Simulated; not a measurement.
# La6S8, a composed functional: a self-consistent calculation at fixed positions

Program: an electronic-structure code (development build), plane waves with its own PAW datasets. The cell is strained, with displaced atoms. It was generated, and needn't be a real material.

## Input

Lengths are in Å, energies in eV and positions fractional. Keys for the starting density, mixing and convergence are left out.

```yaml
crystal:
  lattice:
    - [-4.472163, 4.167029, 4.238702]
    - [4.641875, -4.312351, 4.553737]
    - [4.42095, 4.261138, -4.384025]
  atoms:
    - { symbol: La, position: [0.260725, 0.621801, 0.372729] }
    - { symbol: La, position: [0.388075, 0.251811, 0.637135] }
    - { symbol: La, position: [0.753713, 0.882488, 0.133982] }
    - { symbol: La, position: [0.117891, 0.748971, 0.860104] }
    - { symbol: La, position: [0.633474, 0.362779, 0.248583] }
    - { symbol: La, position: [0.862199, 0.115805, 0.741666] }
    - { symbol: S, position: [0.161869, 0.152262, 0.152447] }
    - { symbol: S, position: [0.847558, 0.49953, 0.995016] }
    - { symbol: S, position: [0.4845, 0.992513, 0.355433] }
    - { symbol: S, position: [0.982566, 0.850345, 0.494453] }
    - { symbol: S, position: [0.349265, 0.48677, 0.983991] }
    - { symbol: S, position: [0.672509, 0.642816, 0.660621] }
    - { symbol: S, position: [0.006874, 0.340239, 0.504071] }
    - { symbol: S, position: [0.488111, 0.00064, 0.843358] }
kpoints:
  mp_grid: { grid: [3, 3, 3], shift: [0.0, 0.5, 0.0] }
magnetization:
  spin_polarized: false
scf:
  occupations: { method: fermi_dirac }
  lower_state_search: "off"
hamiltonian:
  pseudopotentials: { kind: paw }
  xc:
    exchange: { pbe: { weight: 1.0, kappa: 0.545, mu: 0.2666 } }
    correlation: lyp
basis:
  ecutwfc: 420
```

## Result

- Free energy: -44969.5127 eV per cell, -3212.1081 eV per atom (its zero depends on the PAW datasets)
- Energy extrapolated to zero smearing: -44969.3490 eV per cell
- Valence electrons: 114
- k-points at the start of the run: 14
- Spin: not polarised

Electrons near each atom are the smooth valence density's integral over a sphere (radii in Å: La 1.40, S 1.32). The spheres may overlap, only waves up to 11 Å⁻¹ are summed, and the values aren't ionic charges.

| Atom | Electrons |
|---|---|
| La 1 | 8.18 |
| La 2 | 8.23 |
| La 3 | 8.20 |
| La 4 | 8.22 |
| La 5 | 8.20 |
| La 6 | 8.21 |
| S 7 | 5.41 |
| S 8 | 5.44 |
| S 9 | 5.46 |
| S 10 | 5.44 |
| S 11 | 5.41 |
| S 12 | 5.45 |
| S 13 | 5.43 |
| S 14 | 5.46 |

Long-wave Fourier components of the smooth valence density, as its integral over the cell times exp(-iG·r), in electrons:

| h k l | d, Å | Re | Im |
|---|---|---|---|
| 0 1 0 | 6.428 | 0.85 | -1.11 |
| 1 -1 0 | 6.202 | 0.13 | -1.47 |
| 1 0 -1 | 6.190 | -0.23 | -0.54 |
| 0 1 -1 | 6.184 | -0.58 | 0.21 |
| 0 0 1 | 6.136 | -0.84 | 1.51 |
| 1 0 0 | 5.981 | -0.47 | 1.20 |
| 1 -1 -1 | 4.529 | -1.43 | -1.31 |
| 1 1 -1 | 4.392 | 0.97 | 0.38 |
| 1 -1 1 | 4.212 | 1.97 | -1.03 |
| 1 -2 0 | 3.715 | 1.14 | 7.86 |
| 0 2 -1 | 3.673 | -1.75 | 7.47 |
| 0 1 1 | 3.642 | 0.25 | 6.52 |
| 1 0 -2 | 3.595 | -2.66 | -6.86 |
| 2 -1 -1 | 3.579 | -2.08 | 6.93 |

This state isn't known to be the ground state.
